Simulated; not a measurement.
# RhAs, r2SCAN: a self-consistent calculation at fixed positions

Program: an electronic-structure code (development build), plane waves with its own PAW datasets. The cell is a known structure type with other elements put in, at an estimated volume. It was generated, and needn't be a real material.

## Input

Lengths are in Å, energies in eV and positions fractional. Keys for the starting density, mixing and convergence are left out.

```yaml
crystal:
  lattice:
    - [0.0, 2.62825992, 2.62825992]
    - [2.62825992, 0.0, 2.62825992]
    - [2.62825992, 2.62825992, 0.0]
  atoms:
    - { symbol: Rh, position: [0.0, 0.0, 0.0], spin: 4.0 }
    - { symbol: As, position: [0.5, 0.5, 0.5] }
kpoints:
  mp_grid: { grid: [6, 6, 6], shift: [0.0, 0.0, 0.0] }
magnetization:
  spin_polarized: true
scf:
  occupations: { method: fermi_dirac, width: 0.0128 }
hamiltonian:
  pseudopotentials: { kind: paw }
  xc: r2scan
basis:
  ecutwfc: 500
```

## Result

- Free energy: -11279.8474 eV per cell, -5639.9237 eV per atom (its zero depends on the PAW datasets)
- Energy extrapolated to zero smearing: -11279.8469 eV per cell
- Valence electrons: 32
- k-points at the start of the run: 16
- Spin: collinear
- Total spin moment of the cell: about 0.1 μB

Electrons near each atom are the smooth valence density's integral over a sphere (radii in Å: Rh 1.40, As 1.40). The spheres may overlap, only waves up to 11 Å⁻¹ are summed, and the values aren't ionic charges. The spin moments are the program's own, from other spheres that don't overlap.

| Atom | Electrons | Spin moment, μB |
|---|---|---|
| Rh 1 | 16.19 | 0.07 |
| As 2 | 14.09 | 0.00 |

Long-wave Fourier components of the smooth valence density, as the integral over the cell of the density times exp(-iG·r), in electrons:

| h k l | d, Å | Re | Im |
|---|---|---|---|
| 0 0 1 | 3.035 | 0.75 | 0.00 |
| 0 1 0 | 3.035 | 0.75 | 0.00 |
| 1 0 0 | 3.035 | 0.75 | 0.00 |
| 1 1 1 | 3.035 | 0.75 | 0.00 |
| 0 1 1 | 2.628 | 18.5 | 0.00 |
| 1 0 1 | 2.628 | 18.5 | 0.00 |
| 1 1 0 | 2.628 | 18.5 | 0.00 |
| 1 2 1 | 1.859 | 12.5 | 0.00 |
| 2 1 1 | 1.859 | 12.5 | 0.00 |
| 0 1 -1 | 1.859 | 12.5 | 0.00 |
| 1 0 -1 | 1.859 | 12.5 | 0.00 |
| 1 1 2 | 1.859 | 12.5 | 0.00 |
| 1 -1 0 | 1.859 | 12.5 | 0.00 |
| 0 1 2 | 1.585 | -1.16 | 0.00 |

This state isn't known to be the ground state.
